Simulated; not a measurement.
# SCr, PBE: a self-consistent calculation at fixed positions

Program: an electronic-structure code (development build), plane waves with its own PAW datasets. The cell is a known structure type with other elements put in, then strained and with its atoms displaced. It was generated, and needn't be a real material.

## Input

Lengths are in Å, energies in eV and positions fractional. Keys for the starting density, mixing and convergence are left out.

```yaml
crystal:
  lattice:
    - [-0.000922, 2.495126, 2.487846]
    - [2.4837, 0.000304, 2.48662]
    - [2.485493, 2.495694, -0.001489]
  atoms:
    - { symbol: S, position: [0.47918, 0.528261, 0.57356] }
    - { symbol: Cr, position: [0.068177, 0.954556, 0.024744] }
kpoints:
  mp_grid: { grid: [6, 6, 6], shift: [0.5, 0.5, 0.0] }
magnetization:
  spin_polarized: false
scf:
  occupations: { method: fermi_dirac }
  lower_state_search: "off"
hamiltonian:
  pseudopotentials: { kind: paw }
  xc: pbe
basis:
  ecutwfc: 420
```

## Result

- Free energy: -4279.5527 eV per cell, -2139.7764 eV per atom (its zero depends on the PAW datasets)
- Energy extrapolated to zero smearing: -4279.4737 eV per cell
- Valence electrons: 20
- k-points at the start of the run: 108
- Spin: not polarised

Electrons near each atom are the smooth valence density's integral over a sphere (radii in Å: S 1.32, Cr 1.40). The spheres may overlap, only waves up to 11 Å⁻¹ are summed, and the values aren't ionic charges.

| Atom | Electrons |
|---|---|
| S 1 | 5.57 |
| Cr 2 | 13.40 |

Long-wave Fourier components of the smooth valence density, as the integral over the cell of the density times exp(-iG·r), in electrons:

| h k l | d, Å | Re | Im |
|---|---|---|---|
| 0 0 1 | 2.876 | 6.85 | -0.28 |
| 1 0 0 | 2.875 | 5.87 | -4.20 |
| 1 1 1 | 2.874 | 6.61 | -1.46 |
| 0 1 0 | 2.873 | 6.35 | 3.08 |
| 1 0 1 | 2.495 | 8.47 | -5.09 |
| 1 1 0 | 2.488 | 9.81 | -1.25 |
| 0 1 1 | 2.485 | 9.42 | 0.07 |
| 0 1 -1 | 1.762 | 5.54 | 2.55 |
| 2 1 1 | 1.762 | 4.63 | -3.95 |
| 1 1 2 | 1.761 | 5.32 | -2.80 |
| 1 -1 0 | 1.760 | 4.64 | -3.63 |
| 1 0 -1 | 1.759 | 5.78 | -1.34 |
| 1 2 1 | 1.757 | 5.95 | -0.30 |
| 1 0 2 | 1.504 | 3.44 | -3.02 |

This state isn't known to be the ground state. Spin polarisation was switched off, and a magnetic state may lie much lower.
